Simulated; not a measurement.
# Bi4La2Au2, a composed functional: a self-consistent calculation at fixed positions

Program: an electronic-structure code (development build), plane waves with its own PAW datasets. The cell is a known structure type with other elements put in, then strained and with its atoms displaced. It was generated, and needn't be a real material.

## Input

Lengths are in Å, energies in eV and positions fractional. Keys for the starting density, mixing and convergence are left out.

```yaml
crystal:
  lattice:
    - [5.022914, 0.118634, -0.052041]
    - [0.118634, 4.356954, 0.227104]
    - [-0.111078, 0.484741, 10.116405]
  atoms:
    - { symbol: Bi, position: [0.246673, 0.25543, 0.814904] }
    - { symbol: Bi, position: [0.754725, 0.73706, 0.182924] }
    - { symbol: La, position: [0.742225, 0.740742, 0.76051] }
    - { symbol: La, position: [0.243773, 0.240252, 0.241479] }
    - { symbol: Bi, position: [0.760049, 0.240987, 0.499571] }
    - { symbol: Bi, position: [0.236137, 0.771024, 0.504515] }
    - { symbol: Au, position: [0.74951, 0.241451, 0.997814] }
    - { symbol: Au, position: [0.247428, 0.753654, 0.991452] }
kpoints:
  mp_grid: { grid: [2, 3, 1], shift: [0, 0, 0] }
magnetization:
  spin_polarized: false
scf:
  occupations: { method: fermi_dirac }
hamiltonian:
  pseudopotentials: { kind: paw }
  xc: { exchange: pbe, correlation: pbe, exx: { coeff: 0.215 } }
basis:
  ecutwfc: 420
```

## Result

The hybrid ran on the mesh above. Its free energy and density were then corrected to a 4×4×2 mesh, by adding the change that a PBE run showed between the two meshes.

- Free energy: -88398.0280 eV per cell, -11049.7535 eV per atom (its zero depends on the PAW datasets)
- Valence electrons: 120
- k-points at the start of the run: 4
- Spin: not polarised

Electrons near each atom are the smooth valence density's integral over a sphere (radii in Å: Bi 1.40, La 1.40, Au 1.40). The spheres may overlap, only waves up to 11 Å⁻¹ are summed, and the values aren't ionic charges.

| Atom | Electrons |
|---|---|
| Bi 1 | 12.95 |
| Bi 2 | 12.93 |
| La 3 | 8.17 |
| La 4 | 8.16 |
| Bi 5 | 12.86 |
| Bi 6 | 12.87 |
| Au 7 | 17.88 |
| Au 8 | 17.88 |

Long-wave Fourier components of the smooth valence density, as its integral over the cell times exp(-iG·r), in electrons:

| h k l | d, Å | Re | Im |
|---|---|---|---|
| 0 0 1 | 10.075 | 20.7 | 1.66 |
| 0 0 2 | 5.038 | 24.7 | 1.51 |
| 1 0 0 | 5.017 | 2.48 | 0.04 |
| 1 0 -1 | 4.537 | -9.06 | 0.87 |
| 1 0 1 | 4.446 | 6.59 | -0.41 |
| 0 1 0 | 4.337 | 1.94 | -0.07 |
| 0 1 1 | 4.138 | 4.69 | 0.05 |
| 0 1 -1 | 3.845 | -7.43 | 0.44 |
| 1 0 -2 | 3.601 | -11.8 | 0.45 |
| 1 0 2 | 3.510 | 14.1 | 0.16 |
| 0 1 2 | 3.463 | 15.1 | 0.32 |
| 1 1 0 | 3.369 | 16.4 | -1.15 |
| 0 0 3 | 3.358 | -10.5 | 2.97 |
| 1 1 1 | 3.256 | 0.00 | 1.89 |

This state isn't known to be the ground state.
